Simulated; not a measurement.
# O12Pd4Sr8, r2SCAN: a self-consistent calculation at fixed positions

Program: an electronic-structure code (development build), plane waves with its own PAW datasets. The cell is strained, with displaced atoms. It was generated, and needn't be a real material.

## Input

Lengths are in Å, energies in eV and positions fractional. Keys for the starting density, mixing and convergence are left out.

```yaml
crystal:
  lattice:
    - [0.000391, 7.205412, 0.048684]
    - [7.788259, 0.00044, -0.083848]
    - [2.01474, 1.757281, -6.653184]
  atoms:
    - { symbol: O, position: [0.998473, 0.241524, 0.014038] }
    - { symbol: O, position: [0.009899, 0.764822, 0.006137] }
    - { symbol: O, position: [0.503625, 0.254169, 0.984535] }
    - { symbol: O, position: [0.488071, 0.74117, 0.013736] }
    - { symbol: Pd, position: [0.020196, 0.996611, 0.986046] }
    - { symbol: Pd, position: [0.015307, 0.489686, 0.012326] }
    - { symbol: Pd, position: [0.482586, 5.0e-05, 0.014038] }
    - { symbol: Pd, position: [0.508579, 0.48214, 0.002215] }
    - { symbol: O, position: [0.067263, 0.092157, 0.660885] }
    - { symbol: O, position: [0.06508, 0.583986, 0.686781] }
    - { symbol: O, position: [0.587476, 0.064944, 0.677308] }
    - { symbol: O, position: [0.590966, 0.562912, 0.691273] }
    - { symbol: O, position: [0.418984, 0.423233, 0.314196] }
    - { symbol: O, position: [0.423783, 0.924985, 0.303259] }
    - { symbol: O, position: [0.91462, 0.413908, 0.325048] }
    - { symbol: O, position: [0.915101, 0.926641, 0.335652] }
    - { symbol: Sr, position: [0.189547, 0.171358, 0.282072] }
    - { symbol: Sr, position: [0.181494, 0.676779, 0.272352] }
    - { symbol: Sr, position: [0.668062, 0.176897, 0.290947] }
    - { symbol: Sr, position: [0.66965, 0.677964, 0.29199] }
    - { symbol: Sr, position: [0.319915, 0.3094, 0.717754] }
    - { symbol: Sr, position: [0.336737, 0.817896, 0.704325] }
    - { symbol: Sr, position: [0.814341, 0.324721, 0.696066] }
    - { symbol: Sr, position: [0.837733, 0.825931, 0.707436] }
kpoints:
  mp_grid: { grid: [3, 3, 3], shift: [0.0, 0.0, 0.5] }
magnetization:
  spin_polarized: false
scf:
  occupations: { method: fermi_dirac, width: 0.0234 }
  lower_state_search: "off"
hamiltonian:
  pseudopotentials: { kind: paw }
  xc: r2scan
basis:
  ecutwfc: 500
```

## Result

- Free energy: -63227.6881 eV per cell, -2634.4870 eV per atom (its zero depends on the PAW datasets)
- Energy extrapolated to zero smearing: -63227.6880 eV per cell
- Valence electrons: 224
- k-points at the start of the run: 14
- Spin: not polarised

Electrons near each atom are the smooth valence density's integral over a sphere (radii in Å: O 0.95, Pd 1.40, Sr 1.40). The spheres may overlap, only waves up to 11 Å⁻¹ are summed, and the values aren't ionic charges.

| Atom | Electrons |
|---|---|
| O 1 | 5.77 |
| O 2 | 5.85 |
| O 3 | 5.88 |
| O 4 | 5.73 |
| Pd 5 | 17.88 |
| Pd 6 | 17.51 |
| Pd 7 | 17.77 |
| Pd 8 | 17.86 |
| O 9 | 5.62 |
| O 10 | 5.60 |
| O 11 | 5.62 |
| O 12 | 5.65 |
| O 13 | 5.64 |
| O 14 | 5.71 |
| O 15 | 5.64 |
| O 16 | 5.59 |
| Sr 17 | 8.12 |
| Sr 18 | 8.12 |
| Sr 19 | 8.09 |
| Sr 20 | 8.06 |
| Sr 21 | 8.08 |
| Sr 22 | 8.05 |
| Sr 23 | 8.11 |
| Sr 24 | 8.10 |

Long-wave Fourier components of the smooth valence density, as the integral over the cell of the density times exp(-iG·r), in electrons:

| h k l | d, Å | Re | Im |
|---|---|---|---|
| 0 1 0 | 7.431 | 1.35 | -3.47 |
| 1 0 0 | 6.978 | -1.19 | -3.89 |
| 0 0 1 | 6.643 | 52.2 | -2.68 |
| 0 1 1 | 5.910 | -0.54 | -0.46 |
| 1 0 1 | 5.553 | -3.99 | -4.91 |
| 1 -1 0 | 5.288 | 0.15 | -4.73 |
| 1 1 1 | 4.922 | -0.19 | 2.02 |
| 1 1 0 | 4.907 | 1.89 | -2.11 |
| 0 1 -1 | 4.347 | -1.47 | -1.62 |
| 1 0 -1 | 4.304 | 0.70 | -10.1 |
| 1 -1 -1 | 4.186 | -2.15 | -7.61 |
| 1 -1 1 | 4.089 | 1.74 | -0.14 |
| 0 2 1 | 3.758 | 24.8 | 3.32 |
| 0 2 0 | 3.715 | 27.1 | 4.81 |

This state isn't known to be the ground state.
